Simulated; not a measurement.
# Ta2O5, a composed functional: a self-consistent calculation at fixed positions

Program: an electronic-structure code (development build), plane waves with its own PAW datasets. The cell is strained, with displaced atoms. It was generated, and needn't be a real material.

## Input

Lengths are in Å, energies in eV and positions fractional. Keys for the starting density, mixing and convergence are left out.

```yaml
crystal:
  lattice:
    - [2.63945997, 2.37315387, -0.0020184]
    - [2.64039746, -2.37419631, 0.00027951]
    - [1.84919433, 0.00235444, -5.63100218]
  atoms:
    - { symbol: Ta, position: [0.21727857, 0.19506983, 0.72741458] }
    - { symbol: Ta, position: [0.77837665, 0.78821055, 0.26978618] }
    - { symbol: O, position: [0.3391899, 0.02197482, 0.06671192] }
    - { symbol: O, position: [0.96503844, 0.63934758, 0.94292918] }
    - { symbol: O, position: [0.76838127, 0.4170144, 0.67624618] }
    - { symbol: O, position: [0.59381819, 0.22032214, 0.3257906] }
    - { symbol: O, position: [0.20121453, 0.80085764, 0.49340103] }
kpoints:
  mp_grid: { grid: [4, 4, 2], shift: [0, 0, 0] }
magnetization:
  spin_polarized: false
scf:
  occupations: { method: fermi_dirac }
hamiltonian:
  pseudopotentials: { kind: paw }
  xc: { preset: r2scan0, exx: 0.16 }
basis:
  ecutwfc: 500
```

## Result

The hybrid ran on the mesh above. Its free energy and density were then corrected to a 5×5×3 mesh, by adding the change that an r2SCAN run showed between the two meshes.

- Free energy: -22726.5724 eV per cell, -3246.6532 eV per atom (its zero depends on the PAW datasets)
- Valence electrons: 56
- k-points at the start of the run: 20
- Spin: not polarised

Electrons near each atom are the smooth valence density's integral over a sphere (radii in Å: Ta 1.40, O 0.95). The spheres may overlap, only waves up to 11 Å⁻¹ are summed, and the values aren't ionic charges.

| Atom | Electrons |
|---|---|
| Ta 1 | 11.56 |
| Ta 2 | 11.96 |
| O 3 | 5.79 |
| O 4 | 5.77 |
| O 5 | 5.96 |
| O 6 | 6.07 |
| O 7 | 5.85 |

Long-wave Fourier components of the smooth valence density, as its integral over the cell times exp(-iG·r), in electrons:

| h k l | d, Å | Re | Im |
|---|---|---|---|
| 0 0 1 | 5.630 | -2.84 | -0.56 |
| 0 1 0 | 3.449 | 4.13 | 0.75 |
| 1 0 0 | 3.447 | 2.94 | -0.14 |
| 1 0 1 | 3.270 | 11.2 | 5.39 |
| 0 1 1 | 3.269 | 10.6 | -5.24 |
| 0 0 2 | 2.815 | -5.93 | -0.15 |
| 0 1 -1 | 2.695 | -6.90 | 7.64 |
| 1 0 -1 | 2.693 | -5.75 | -7.35 |
| 1 1 1 | 2.614 | -0.34 | -0.24 |
| 1 1 0 | 2.508 | -7.47 | -1.24 |
| 1 0 2 | 2.455 | -1.65 | -8.10 |
| 0 1 2 | 2.453 | -2.95 | 7.70 |
| 1 -1 0 | 2.374 | -1.86 | -15.1 |
| 1 1 2 | 2.255 | -4.23 | 0.50 |

This state isn't known to be the ground state.
